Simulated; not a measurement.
# CaTl3, PBE: a self-consistent calculation at fixed positions

Program: an electronic-structure code (development build), plane waves with its own PAW datasets. The cell is strained, with displaced atoms. It was generated, and needn't be a real material.

## Input

Lengths are in Å, energies in eV and positions fractional. Keys for the starting density, mixing and convergence are left out.

```yaml
crystal:
  lattice:
    - [4.785254, 0.02245, -0.00742]
    - [0.02245, 4.827343, -0.043774]
    - [-0.00742, -0.043774, 4.87893]
  atoms:
    - { symbol: Ca, position: [0.986397, 0.002636, 0.003314] }
    - { symbol: Tl, position: [0.998775, 0.504357, 0.517993] }
    - { symbol: Tl, position: [0.450632, 0.015032, 0.49435] }
    - { symbol: Tl, position: [0.504178, 0.464857, 0.005971] }
kpoints:
  mp_grid: { grid: [4, 4, 4], shift: [0.0, 0.0, 0.5] }
magnetization:
  spin_polarized: false
scf:
  occupations: { method: fermi_dirac, width: 0.0162 }
  lower_state_search: "off"
hamiltonian:
  pseudopotentials: { kind: paw }
  xc: pbe
basis:
  ecutwfc: 420
```

## Result

- Free energy: -36150.1432 eV per cell, -9037.5358 eV per atom (its zero depends on the PAW datasets)
- Energy extrapolated to zero smearing: -36150.1414 eV per cell
- Valence electrons: 49
- k-points at the start of the run: 32
- Spin: not polarised

Electrons near each atom are the smooth valence density's integral over a sphere (radii in Å: Ca 1.40, Tl 1.40). The spheres may overlap, only waves up to 11 Å⁻¹ are summed, and the values aren't ionic charges.

| Atom | Electrons |
|---|---|
| Ca 1 | 8.41 |
| Tl 2 | 11.29 |
| Tl 3 | 11.30 |
| Tl 4 | 11.30 |

Long-wave Fourier components of the smooth valence density, as its integral over the cell times exp(-iG·r), in electrons:

| h k l | d, Å | Re | Im |
|---|---|---|---|
| 0 0 1 | 4.878 | -2.34 | 0.24 |
| 0 1 0 | 4.827 | -2.19 | -2.96 |
| 1 0 0 | 4.785 | -1.92 | -2.03 |
| 0 1 -1 | 3.462 | -1.47 | -0.31 |
| 1 0 -1 | 3.421 | -2.02 | 1.74 |
| 1 1 0 | 3.414 | -1.69 | 0.39 |
| 1 0 1 | 3.411 | -2.16 | 4.37 |
| 0 1 1 | 3.401 | -1.68 | -2.30 |
| 1 -1 0 | 3.382 | -1.35 | -4.61 |
| 1 1 -1 | 2.817 | 24.2 | 3.69 |
| 1 -1 1 | 2.793 | 23.3 | 0.86 |
| 1 1 1 | 2.778 | 23.8 | 1.97 |
| 1 -1 -1 | 2.766 | 23.3 | 2.52 |
| 0 0 2 | 2.439 | 20.3 | -1.40 |

This state isn't known to be the ground state.
